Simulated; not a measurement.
# Ba2, r2SCAN: a self-consistent calculation at fixed positions

Program: an electronic-structure code (development build), plane waves with its own PAW datasets. The system is an isolated atom, molecule or cluster in a periodic box.

## Input

Lengths are in Å, energies in eV and positions fractional. Keys for the starting density, mixing and convergence are left out.

```yaml
crystal:
  lattice:
    - [11.584806, 0.0, 0.0]
    - [0.0, 13.754061, 0.0]
    - [0.0, 0.0, 11.676615]
  atoms:
    - { symbol: Ba, position: [0.560256, 0.0923, 0.937517] }
    - { symbol: Ba, position: [0.565436, 0.774244, 0.179242] }
kpoints:
  mp_grid: { grid: [1, 1, 1], shift: [0.0, 0.0, 0.0] }
magnetization:
  spin_polarized: false
scf:
  occupations: { method: gaussian, width: 0.0197 }
  lower_state_search: "off"
hamiltonian:
  pseudopotentials: { kind: paw }
  xc: r2scan
basis:
  ecutwfc: 500
```

## Result

- Free energy: -11925.0971 eV per cell, -5962.5485 eV per atom (its zero depends on the PAW datasets)
- Energy extrapolated to zero smearing: -11925.0971 eV per cell
- Valence electrons: 20
- k-points at the start of the run: 1
- Spin: not polarised

Electrons near each atom are the smooth valence density's integral over a sphere (radii in Å: Ba 1.40). The spheres may overlap, only waves up to 11 Å⁻¹ are summed, and the values aren't ionic charges.

| Atom | Electrons |
|---|---|
| Ba 1 | 7.19 |
| Ba 2 | 7.19 |

Long-wave Fourier components of the smooth valence density, as its integral over the cell times exp(-iG·r), in electrons:

| h k l | d, Å | Re | Im |
|---|---|---|---|
| 0 1 0 | 13.754 | 9.16 | 4.08 |
| 0 0 1 | 11.677 | 12.2 | -4.68 |
| 1 0 0 | 11.585 | -16.5 | 6.90 |
| 0 1 1 | 8.901 | 16.3 | 0.86 |
| 0 1 -1 | 8.901 | -2.15 | -2.16 |
| 1 1 0 | 8.861 | -9.31 | -0.23 |
| 1 -1 0 | 8.861 | -6.08 | 6.44 |
| 1 0 1 | 8.224 | -8.44 | 8.04 |
| 1 0 -1 | 8.224 | -12.0 | 0.34 |
| 1 1 1 | 7.058 | -14.1 | 5.01 |
| 1 1 -1 | 7.058 | 2.31 | 0.95 |
| 1 -1 1 | 7.058 | 1.13 | -2.76 |
| 1 -1 -1 | 7.058 | -13.4 | 6.41 |
| 0 2 0 | 6.877 | -4.14 | -4.61 |

This state isn't known to be the ground state.
